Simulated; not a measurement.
# Ba2BiYO6, r2SCAN: a self-consistent calculation at fixed positions

Program: an electronic-structure code (development build), plane waves with its own PAW datasets. The cell is strained, with displaced atoms. It was generated, and needn't be a real material.

## Input

Lengths are in Å, energies in eV and positions fractional. Keys for the starting density, mixing and convergence are left out.

```yaml
crystal:
  lattice:
    - [0.024816, 4.301413, 4.100286]
    - [4.197741, -0.076843, 4.201945]
    - [4.248568, 4.4539, -0.12767]
  atoms:
    - { symbol: Ba, position: [0.262412, 0.254811, 0.259162] }
    - { symbol: Ba, position: [0.713892, 0.746509, 0.756611] }
    - { symbol: Bi, position: [0.99742, 0.02289, 0.985068] }
    - { symbol: "Y", position: [0.499321, 0.551839, 0.501105] }
    - { symbol: O, position: [0.741854, 0.2185, 0.25666] }
    - { symbol: O, position: [0.299705, 0.707216, 0.214316] }
    - { symbol: O, position: [0.239983, 0.731676, 0.773619] }
    - { symbol: O, position: [0.744948, 0.219116, 0.766397] }
    - { symbol: O, position: [0.219863, 0.247937, 0.780062] }
    - { symbol: O, position: [0.798383, 0.719345, 0.211458] }
kpoints:
  mp_grid: { grid: [4, 4, 4], shift: [0.5, 0.0, 0.5] }
magnetization:
  spin_polarized: false
scf:
  occupations: { method: fermi_dirac }
  lower_state_search: "off"
hamiltonian:
  pseudopotentials: { kind: paw }
  xc: r2scan
basis:
  ecutwfc: 500
```

## Result

- Free energy: -31620.0402 eV per cell, -3162.0040 eV per atom (its zero depends on the PAW datasets)
- Energy extrapolated to zero smearing: -31620.0402 eV per cell
- Valence electrons: 82
- k-points at the start of the run: 32
- Spin: not polarised

Electrons near each atom are the smooth valence density's integral over a sphere (radii in Å: Ba 1.40, Bi 1.40, Y 1.40, O 0.95). The spheres may overlap, only waves up to 11 Å⁻¹ are summed, and the values aren't ionic charges.

| Atom | Electrons |
|---|---|
| Ba 1 | 7.35 |
| Ba 2 | 7.36 |
| Bi 3 | 13.38 |
| Y 4 | 9.43 |
| O 5 | 5.72 |
| O 6 | 5.67 |
| O 7 | 5.80 |
| O 8 | 5.70 |
| O 9 | 5.77 |
| O 10 | 5.74 |

Long-wave Fourier components of the smooth valence density, as the integral over the cell of the density times exp(-iG·r), in electrons:

| h k l | d, Å | Re | Im |
|---|---|---|---|
| 0 0 1 | 5.063 | 8.00 | 1.15 |
| 0 1 0 | 4.985 | 2.29 | 0.84 |
| 1 1 1 | 4.870 | 6.64 | 2.28 |
| 1 0 0 | 4.834 | 2.23 | 0.14 |
| 1 0 1 | 4.411 | 17.3 | 0.95 |
| 1 1 0 | 4.210 | 16.6 | -1.56 |
| 0 1 1 | 4.210 | 15.5 | 1.45 |
| 0 1 -1 | 3.130 | 11.1 | -3.28 |
| 1 1 2 | 3.072 | 10.8 | -2.79 |
| 1 -1 0 | 3.019 | 10.6 | 6.36 |
| 1 0 -1 | 2.985 | 10.9 | -2.13 |
| 1 2 1 | 2.969 | 9.19 | -5.10 |
| 2 1 1 | 2.968 | 9.91 | 0.12 |
| 1 0 2 | 2.692 | 4.14 | 1.35 |

This state isn't known to be the ground state.
